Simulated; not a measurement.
# Al2B4Fe4, r2SCAN: a self-consistent calculation at fixed positions

Program: an electronic-structure code (development build), plane waves with its own PAW datasets. The cell is strained, with displaced atoms. It was generated, and needn't be a real material.

## Input

Lengths are in Å, energies in eV and positions fractional. Keys for the starting density, mixing and convergence are left out.

```yaml
crystal:
  lattice:
    - [2.850985, 0.004816, 0.03627]
    - [1.380717, -5.457984, -2.832454]
    - [-0.071349, -0.027692, -5.647979]
  atoms:
    - { symbol: Al, position: [0.008217, 0.978627, 0.013252] }
    - { symbol: Al, position: [0.059263, 0.987927, 0.466865] }
    - { symbol: B, position: [0.248665, 0.535425, 0.250439] }
    - { symbol: B, position: [0.236496, 0.53759, 0.744992] }
    - { symbol: B, position: [0.750375, 0.418669, 0.279111] }
    - { symbol: B, position: [0.817572, 0.417243, 0.775031] }
    - { symbol: Fe, position: [0.314733, 0.311677, 0.12755] }
    - { symbol: Fe, position: [0.309217, 0.285463, 0.599196] }
    - { symbol: Fe, position: [0.641364, 0.703393, 0.412559] }
    - { symbol: Fe, position: [0.670767, 0.717921, 0.898721] }
kpoints:
  mp_grid: { grid: [6, 4, 4], shift: [0.0, 0.5, 0.0] }
magnetization:
  spin_polarized: false
scf:
  occupations: { method: fermi_dirac }
  lower_state_search: "off"
hamiltonian:
  pseudopotentials: { kind: paw }
  xc: r2scan
basis:
  ecutwfc: 500
```

## Result

- Free energy: -19649.0656 eV per cell, -1964.9066 eV per atom (its zero depends on the PAW datasets)
- Energy extrapolated to zero smearing: -19648.9404 eV per cell
- Valence electrons: 82
- k-points at the start of the run: 48
- Spin: not polarised

Electrons near each atom are the smooth valence density's integral over a sphere (radii in Å: Al 1.40, B 1.15, Fe 1.40). The spheres may overlap, only waves up to 11 Å⁻¹ are summed, and the values aren't ionic charges.

| Atom | Electrons |
|---|---|
| Al 1 | 2.57 |
| Al 2 | 2.74 |
| B 3 | 4.19 |
| B 4 | 3.82 |
| B 5 | 4.10 |
| B 6 | 3.80 |
| Fe 7 | 17.20 |
| Fe 8 | 16.82 |
| Fe 9 | 16.67 |
| Fe 10 | 16.38 |

Long-wave Fourier components of the smooth valence density, as its integral over the cell times exp(-iG·r), in electrons:

| h k l | d, Å | Re | Im |
|---|---|---|---|
| 0 1 0 | 5.446 | -20.6 | -0.36 |
| 0 1 1 | 5.033 | -2.33 | 3.78 |
| 0 0 1 | 4.993 | -2.45 | -1.40 |
| 0 2 1 | 3.068 | 4.72 | 1.85 |
| 0 1 -1 | 3.041 | 2.17 | -0.45 |
| 0 1 2 | 2.823 | -37.4 | 6.73 |
| 1 0 0 | 2.760 | -19.1 | -2.49 |
| 1 1 0 | 2.755 | -29.4 | -2.12 |
| 0 2 0 | 2.723 | -32.3 | 3.40 |
| 1 0 -1 | 2.571 | 4.31 | -0.03 |
| 1 1 1 | 2.519 | 1.93 | 0.41 |
| 0 2 2 | 2.517 | 7.60 | -3.50 |
| 0 0 2 | 2.497 | 6.70 | -0.32 |
| 1 -1 -1 | 2.331 | -1.95 | 1.20 |

This state isn't known to be the ground state.
